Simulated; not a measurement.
# Eu4Zn4Sb6, PBE: a self-consistent calculation at fixed positions

Program: an electronic-structure code (development build), plane waves with its own PAW datasets. The cell is a known structure type with other elements put in, then strained and with its atoms displaced. It was generated, and needn't be a real material.

## Input

Lengths are in Å, energies in eV and positions fractional. Keys for the starting density, mixing and convergence are left out.

```yaml
crystal:
  lattice:
    - [-0.116032, 4.576095, 0.108484]
    - [8.355049, -2.50664, -0.484353]
    - [-0.53019, 2.070756, -9.601921]
  atoms:
    - { symbol: Eu, position: [0.309104, 0.878347, 0.339815] }
    - { symbol: Eu, position: [0.750476, 0.122493, 0.681521] }
    - { symbol: Eu, position: [0.331872, 0.730058, 0.93008] }
    - { symbol: Eu, position: [0.674991, 0.252929, 0.026105] }
    - { symbol: Zn, position: [0.036867, 0.785574, 0.668286] }
    - { symbol: Zn, position: [0.947912, 0.203877, 0.324425] }
    - { symbol: Zn, position: [0.374408, 0.485079, 0.652285] }
    - { symbol: Zn, position: [0.577046, 0.55081, 0.346353] }
    - { symbol: Sb, position: [0.118371, 0.01855, 0.851289] }
    - { symbol: Sb, position: [0.928075, 0.958876, 0.125205] }
    - { symbol: Sb, position: [0.137778, 0.497661, 0.203363] }
    - { symbol: Sb, position: [0.794297, 0.476494, 0.794282] }
    - { symbol: Sb, position: [0.350751, 0.203769, 0.461846] }
    - { symbol: Sb, position: [0.635463, 0.788903, 0.528506] }
kpoints:
  mp_grid: { grid: [4, 2, 2], shift: [0.5, 0.5, 0.5] }
magnetization:
  spin_polarized: false
scf:
  occupations: { method: fermi_dirac }
  lower_state_search: "off"
hamiltonian:
  pseudopotentials: { kind: paw }
  xc: pbe
basis:
  ecutwfc: 420
```

## Result

- Free energy: -87229.2187 eV per cell, -6230.6585 eV per atom (its zero depends on the PAW datasets)
- Energy extrapolated to zero smearing: -87227.4739 eV per cell
- Valence electrons: 206
- k-points at the start of the run: 8
- Spin: not polarised

Electrons near each atom are the smooth valence density's integral over a sphere (radii in Å: Eu 1.40, Zn 1.40, Sb 1.40). The spheres may overlap, only waves up to 11 Å⁻¹ are summed, and the values aren't ionic charges.

| Atom | Electrons |
|---|---|
| Eu 1 | 14.86 |
| Eu 2 | 14.88 |
| Eu 3 | 14.74 |
| Eu 4 | 14.74 |
| Zn 5 | 11.35 |
| Zn 6 | 11.30 |
| Zn 7 | 11.19 |
| Zn 8 | 11.19 |
| Sb 9 | 13.37 |
| Sb 10 | 13.23 |
| Sb 11 | 13.22 |
| Sb 12 | 13.29 |
| Sb 13 | 13.27 |
| Sb 14 | 13.36 |

Long-wave Fourier components of the smooth valence density, as its integral over the cell times exp(-iG·r), in electrons:

| h k l | d, Å | Re | Im |
|---|---|---|---|
| 0 0 1 | 9.660 | -10.4 | 5.44 |
| 0 1 0 | 8.299 | 10.7 | 2.35 |
| 0 1 1 | 6.299 | -5.43 | -3.62 |
| 0 1 -1 | 6.292 | 5.84 | -3.85 |
| 0 0 2 | 4.830 | -13.8 | 7.75 |
| 1 -1 0 | 4.393 | -2.50 | 4.21 |
| 1 -1 1 | 4.309 | -7.31 | -6.30 |
| 1 0 0 | 4.279 | 1.93 | -1.46 |
| 1 0 1 | 4.202 | 7.21 | 2.58 |
| 0 1 2 | 4.177 | 12.1 | 2.31 |
| 0 1 -2 | 4.173 | 15.4 | -1.23 |
| 0 2 0 | 4.150 | 0.75 | -2.10 |
| 0 2 1 | 3.814 | 20.5 | 2.72 |
| 0 2 -1 | 3.811 | 4.36 | 3.06 |

This state isn't known to be the ground state.
